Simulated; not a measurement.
# Sn2Sc2Ni4Pt5Ce, a composed functional +U: a self-consistent calculation at fixed positions

Program: an electronic-structure code (development build), plane waves with its own PAW datasets. The cell is a stack of two films. It was generated, and needn't be a real material.

## Input

Lengths are in Å, energies in eV and positions fractional. Keys for the starting density, mixing and convergence are left out.

```yaml
crystal:
  lattice:
    - [4.318411, 0.037668, 0.016617]
    - [0.049721, 5.830187, -0.015419]
    - [0.036839, -0.025897, 9.413959]
  atoms:
    - { symbol: Sn, position: [0.249528, 0.243895, 0.123326] }
    - { symbol: Sn, position: [0.748006, 0.740586, 0.365828] }
    - { symbol: Sc, position: [0.257393, 0.748631, 0.125975] }
    - { symbol: Sc, position: [0.747238, 0.246247, 0.365218] }
    - { symbol: Ni, position: [0.744203, 0.493655, 0.11952] }
    - { symbol: Ni, position: [0.249212, 0.992656, 0.368979] }
    - { symbol: Ni, position: [0.75149, 7.8e-05, 0.125337] }
    - { symbol: Ni, position: [0.252491, 0.496897, 0.36106] }
    - { symbol: Pt, position: [0.366601, 0.163679, 0.866894] }
    - { symbol: Pt, position: [0.356467, 0.393682, 0.646123] }
    - { symbol: Pt, position: [0.350078, 0.908627, 0.654172] }
    - { symbol: Ce, position: [0.855472, 0.662154, 0.868132] }
    - { symbol: Pt, position: [0.849065, 0.147153, 0.721927] }
    - { symbol: Pt, position: [0.864272, 0.650132, 0.574644] }
kpoints:
  mp_grid: { grid: [4, 3, 2], shift: [0.5, 0.0, 0.5] }
magnetization:
  spin_polarized: false
scf:
  occupations: { method: cold, width: 0.0298 }
hamiltonian:
  pseudopotentials: { kind: paw }
  xc:
    exchange: { pbe: { weight: 1.0, kappa: 1.067, mu: 0.2526 } }
    correlation: pbe
  hubbard:
    projectors: all-electron-ortho-atomic
    sites:
      - { species: Ce, l: f, u_eff: 4.62 }
      - { species: Ni, l: d, u_eff: 6.96 }
basis:
  ecutwfc: 420
```

## Result

- Free energy: -109348.8792 eV per cell, -7810.6342 eV per atom (its zero depends on the PAW datasets)
- Energy extrapolated to zero smearing: -109348.8794 eV per cell
- Valence electrons: 224
- k-points at the start of the run: 12
- Spin: not polarised

Electrons near each atom are the smooth valence density's integral over a sphere (radii in Å: Sn 1.40, Sc 1.40, Ni 1.38, Pt 1.40, Ce 1.40). The spheres may overlap, only waves up to 11 Å⁻¹ are summed, and the values aren't ionic charges.

| Atom | Electrons |
|---|---|
| Sn 1 | 12.64 |
| Sn 2 | 13.14 |
| Sc 3 | 9.80 |
| Sc 4 | 9.68 |
| Ni 5 | 17.96 |
| Ni 6 | 17.81 |
| Ni 7 | 17.85 |
| Ni 8 | 17.91 |
| Pt 9 | 17.29 |
| Pt 10 | 17.07 |
| Pt 11 | 17.09 |
| Ce 12 | 9.34 |
| Pt 13 | 17.17 |
| Pt 14 | 17.53 |

Eigenvalues of the Hubbard occupation matrices (for one spin):

- Ni 5 3d: 0.89 0.91 0.91 0.93 0.93
- Ni 6 3d: 0.88 0.91 0.92 0.94 0.94
- Ni 7 3d: 0.90 0.91 0.91 0.93 0.94
- Ni 8 3d: 0.90 0.91 0.92 0.92 0.94
- Ce 12 4f: 0.01 0.01 0.01 0.01 0.02 0.02 0.41

Long-wave Fourier components of the smooth valence density, as its integral over the cell times exp(-iG·r), in electrons:

| h k l | d, Å | Re | Im |
|---|---|---|---|
| 0 0 1 | 9.414 | -16.5 | -11.8 |
| 0 1 0 | 5.830 | 4.35 | -6.99 |
| 0 1 -1 | 4.968 | -3.20 | -24.5 |
| 0 1 1 | 4.944 | 19.4 | -7.24 |
| 0 0 2 | 4.707 | -21.4 | -22.6 |
| 1 0 0 | 4.318 | -5.60 | -5.01 |
| 1 0 1 | 3.936 | 1.31 | 12.3 |
| 1 0 -1 | 3.913 | -7.71 | 20.6 |
| 0 1 -2 | 3.672 | -17.0 | 9.35 |
| 0 1 2 | 3.652 | -8.53 | 21.1 |
| 1 1 0 | 3.499 | -20.6 | 3.39 |
| 1 -1 0 | 3.441 | 9.32 | -19.0 |
| 1 1 1 | 3.283 | -4.51 | -4.76 |
| 1 1 -1 | 3.276 | 0.10 | 5.47 |

This state isn't known to be the ground state.
